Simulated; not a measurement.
# K4HgP2C, PBE with spin-orbit coupling: a self-consistent calculation at fixed positions

Program: an electronic-structure code (development build), plane waves with its own PAW datasets. The cell is a crystal's, with a point defect. It was generated, and needn't be a real material.

## Input

Lengths are in Å, energies in eV and positions fractional. Keys for the starting density, mixing and convergence are left out.

```yaml
crystal:
  lattice:
    - [2.88203, 4.991283, 0.003158]
    - [-2.869831, 4.984241, -0.009879]
    - [0.016606, -3.331325, 9.224441]
  atoms:
    - { symbol: K, position: [0.388135, 0.379925, 0.157614] }
    - { symbol: K, position: [0.591884, 0.618296, 0.828133] }
    - { symbol: Hg, position: [0.98277, 0.972414, 0.9878] }
    - { symbol: P, position: [0.073492, 0.080044, 0.252453] }
    - { symbol: P, position: [0.923095, 0.909589, 0.735409] }
    - { symbol: K, position: [0.207542, 0.206882, 0.622608] }
    - { symbol: K, position: [0.78385, 0.778489, 0.378721] }
    - { symbol: C, position: [0.640489, 0.368723, 0.475895] }
kpoints:
  mp_grid: { grid: [4, 4, 2], shift: [0.5, 0.5, 0.5] }
magnetization:
  noncollinear: true
  spin_orbit: true
scf:
  occupations: { method: fermi_dirac }
hamiltonian:
  pseudopotentials: { kind: paw_fr }
  xc: pbe
basis:
  ecutwfc: 420
```

## Result

- Free energy: -21763.7585 eV per cell, -2720.4698 eV per atom (its zero depends on the PAW datasets)
- Energy extrapolated to zero smearing: -21763.6319 eV per cell
- Valence electrons: 70
- k-points at the start of the run: 16
- Spin: spinor wavefunctions, with every site's spin moment under 0.01 μB

Electrons near each atom are the smooth valence density's integral over a sphere (radii in Å: K 1.40, Hg 1.40, P 1.39, C 1.06). The spheres may overlap, only waves up to 11 Å⁻¹ are summed, and the values aren't ionic charges.

| Atom | Electrons |
|---|---|
| K 1 | 7.84 |
| K 2 | 7.83 |
| Hg 3 | 18.76 |
| P 4 | 4.24 |
| P 5 | 4.37 |
| K 6 | 7.83 |
| K 7 | 7.83 |
| C 8 | 3.05 |

Long-wave Fourier components of the smooth valence density, as its integral over the cell times exp(-iG·r), in electrons:

| h k l | d, Å | Re | Im |
|---|---|---|---|
| 0 0 1 | 9.222 | 11.0 | 1.27 |
| 1 0 0 | 4.912 | 13.0 | 3.88 |
| 1 1 -1 | 4.910 | 13.0 | 4.22 |
| 0 1 0 | 4.895 | 13.2 | 0.68 |
| 0 1 -1 | 4.690 | 13.6 | 2.88 |
| 1 1 0 | 4.690 | 13.0 | 3.81 |
| 1 0 -1 | 4.688 | 10.8 | -2.77 |
| 0 0 2 | 4.611 | 6.22 | 2.36 |
| 1 0 1 | 4.052 | 9.01 | -0.43 |
| 1 1 -2 | 4.048 | 7.49 | 1.64 |
| 0 1 1 | 4.031 | 7.56 | 5.69 |
| 0 1 -2 | 3.709 | 30.2 | -1.24 |
| 1 1 1 | 3.702 | 28.7 | 6.52 |
| 1 0 -2 | 3.699 | 30.9 | 2.48 |

A later search on this cell and these settings reached a state 95 meV per atom lower, so the state above isn't the ground state.
